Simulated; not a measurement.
# F4Mn2I, r2SCAN with spin-orbit coupling: a self-consistent calculation at fixed positions

Program: an electronic-structure code (development build), plane waves with its own PAW datasets. The cell is a crystal's, with a point defect. It was generated, and needn't be a real material.

## Input

Lengths are in Å, energies in eV and positions fractional. Keys for the starting density, mixing and convergence are left out.

```yaml
crystal:
  lattice:
    - [5.905766, -0.187414, -0.00043]
    - [-0.187414, 5.755588, 0.018151]
    - [-0.000293, 0.012364, 3.991816]
  atoms:
    - { symbol: F, position: [0.336849, 0.288504, 0.005283] }
    - { symbol: F, position: [0.206595, 0.817192, 0.525594] }
    - { symbol: F, position: [0.687743, 0.721442, 0.027143] }
    - { symbol: F, position: [0.791761, 0.210065, 0.505616] }
    - { symbol: Mn, position: [0.008403, 0.982962, 0.98912], spin: 4.5, spin_axis: [0.9995, -0.03172, -7.0e-05] }
    - { symbol: Mn, position: [0.501939, 0.485473, 0.488347], spin: 4.5, spin_axis: [0.9995, -0.03172, -7.0e-05] }
    - { symbol: I, position: [0.995867, 0.496912, 0.773376] }
kpoints:
  mp_grid: { grid: [3, 3, 5], shift: [0.0, 0.0, 0.5] }
magnetization:
  noncollinear: true
  spin_orbit: true
scf:
  occupations: { method: fermi_dirac }
hamiltonian:
  pseudopotentials: { kind: paw_fr }
  xc: r2scan
basis:
  ecutwfc: 500
```

## Result

- Free energy: -18559.0926 eV per cell, -2651.2989 eV per atom (its zero depends on the PAW datasets)
- Energy extrapolated to zero smearing: -18559.0700 eV per cell
- Valence electrons: 75
- k-points at the start of the run: 45
- Spin: spinor wavefunctions
- Total spin moment of the cell: about (9.1, -0.3, 0.0) μB

Electrons near each atom are the smooth valence density's integral over a sphere (radii in Å: F 0.96, Mn 1.40, I 1.40). The spheres may overlap, only waves up to 11 Å⁻¹ are summed, and the values aren't ionic charges. The spin moments are the program's own, under a smooth weight round each atom that overlaps its neighbours', so an atom can show some of a neighbour's spin and they needn't add up to the total.

| Atom | Electrons | Spin moment (x, y, z), μB |
|---|---|---|
| F 1 | 6.67 | 0.09, -0.01, 0.00 |
| F 2 | 6.67 | -0.01, 0.00, -0.01 |
| F 3 | 6.67 | 0.08, 0.00, 0.00 |
| F 4 | 6.67 | -0.08, 0.00, 0.00 |
| Mn 5 | 13.40 | 4.30, -0.14, 0.00 |
| Mn 6 | 13.34 | 4.37, -0.14, 0.00 |
| I 7 | 15.07 | -0.25, 0.01, 0.00 |

Long-wave Fourier components of the smooth valence density, as its integral over the cell times exp(-iG·r), in electrons:

| h k l | d, Å | Re | Im |
|---|---|---|---|
| 1 0 0 | 5.896 | 12.0 | 0.32 |
| 0 1 0 | 5.747 | -12.8 | -0.35 |
| 1 -1 0 | 4.254 | 12.7 | -4.73 |
| 0 0 1 | 3.992 | 1.87 | 12.0 |
| 1 1 0 | 3.989 | 13.4 | 1.07 |
| 1 0 1 | 3.306 | 16.1 | 12.7 |
| 1 0 -1 | 3.305 | 13.6 | -13.4 |
| 0 1 1 | 3.288 | 13.8 | -6.08 |
| 0 1 -1 | 3.269 | 13.4 | 10.9 |
| 2 0 0 | 2.948 | 14.4 | 0.06 |
| 1 -1 -1 | 2.918 | 17.0 | 11.3 |
| 1 -1 1 | 2.905 | 18.4 | -11.8 |
| 0 2 0 | 2.873 | 11.2 | 6.42 |
| 1 1 1 | 2.828 | -19.8 | -6.14 |

This state isn't known to be the ground state.
